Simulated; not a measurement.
# Zn2O2AsSrF6P, r2SCAN: a self-consistent calculation at fixed positions

Program: an electronic-structure code (development build), plane waves with its own PAW datasets. The cell is a stack of two films. It was generated, and needn't be a real material.

## Input

Lengths are in Å, energies in eV and positions fractional. Keys for the starting density, mixing and convergence are left out.

```yaml
crystal:
  lattice:
    - [5.603599, -0.006728, 0.004904]
    - [2.310907, 4.6032, -0.020196]
    - [0.006511, -0.036738, 8.210454]
  atoms:
    - { symbol: Zn, position: [0.359373, 0.713977, 0.079569] }
    - { symbol: Zn, position: [0.725146, 0.040588, 0.076246] }
    - { symbol: O, position: [0.548568, 0.879053, 0.233324] }
    - { symbol: O, position: [0.540542, 0.380408, 0.232826] }
    - { symbol: As, position: [0.044401, 0.380122, 0.080479] }
    - { symbol: Sr, position: [0.264984, 0.213175, 0.412421] }
    - { symbol: F, position: [0.800491, 0.145453, 0.837962] }
    - { symbol: F, position: [0.21022, 0.73207, 0.835124] }
    - { symbol: F, position: [0.067985, 0.60055, 0.592627] }
    - { symbol: F, position: [0.663628, 0.010244, 0.587835] }
    - { symbol: F, position: [0.075408, 0.002718, 0.59542] }
    - { symbol: F, position: [0.800005, 0.729459, 0.838905] }
    - { symbol: P, position: [0.935338, 0.869573, 0.719718] }
kpoints:
  mp_grid: { grid: [4, 4, 3], shift: [0.0, 0.0, 0.5] }
magnetization:
  spin_polarized: false
scf:
  occupations: { method: fermi_dirac }
  lower_state_search: "off"
hamiltonian:
  pseudopotentials: { kind: paw }
  xc: r2scan
basis:
  ecutwfc: 500
```

## Result

- Free energy: -21825.8603 eV per cell, -1678.9123 eV per atom (its zero depends on the PAW datasets)
- Energy extrapolated to zero smearing: -21825.7696 eV per cell
- Valence electrons: 108
- k-points at the start of the run: 26
- Spin: not polarised

Electrons near each atom are the smooth valence density's integral over a sphere (radii in Å: Zn 1.40, O 0.95, As 1.40, Sr 1.40, F 0.96, P 1.39). The spheres may overlap, only waves up to 11 Å⁻¹ are summed, and the values aren't ionic charges.

| Atom | Electrons |
|---|---|
| Zn 1 | 11.19 |
| Zn 2 | 11.24 |
| O 3 | 5.59 |
| O 4 | 5.55 |
| As 5 | 13.75 |
| Sr 6 | 8.16 |
| F 7 | 6.88 |
| F 8 | 6.83 |
| F 9 | 6.89 |
| F 10 | 6.79 |
| F 11 | 6.89 |
| F 12 | 6.87 |
| P 13 | 10.17 |

Long-wave Fourier components of the smooth valence density, as its integral over the cell times exp(-iG·r), in electrons:

| h k l | d, Å | Re | Im |
|---|---|---|---|
| 0 0 1 | 8.210 | 18.8 | -1.33 |
| 1 0 0 | 5.011 | 9.41 | 1.68 |
| 0 1 0 | 4.606 | 11.6 | 4.81 |
| 1 1 0 | 4.556 | -1.92 | 15.2 |
| 1 0 1 | 4.288 | -7.93 | 27.5 |
| 1 0 -1 | 4.266 | 5.52 | -12.4 |
| 0 0 2 | 4.105 | 6.09 | -24.1 |
| 0 1 -1 | 4.033 | 5.65 | -2.78 |
| 0 1 1 | 4.001 | -20.8 | 12.5 |
| 1 1 -1 | 3.991 | 18.7 | -12.8 |
| 1 1 1 | 3.977 | -3.91 | 5.61 |
| 1 0 2 | 3.184 | 8.36 | -11.7 |
| 1 0 -2 | 3.167 | 10.1 | -3.15 |
| 0 1 -2 | 3.079 | 0.59 | -3.16 |

This state isn't known to be the ground state.
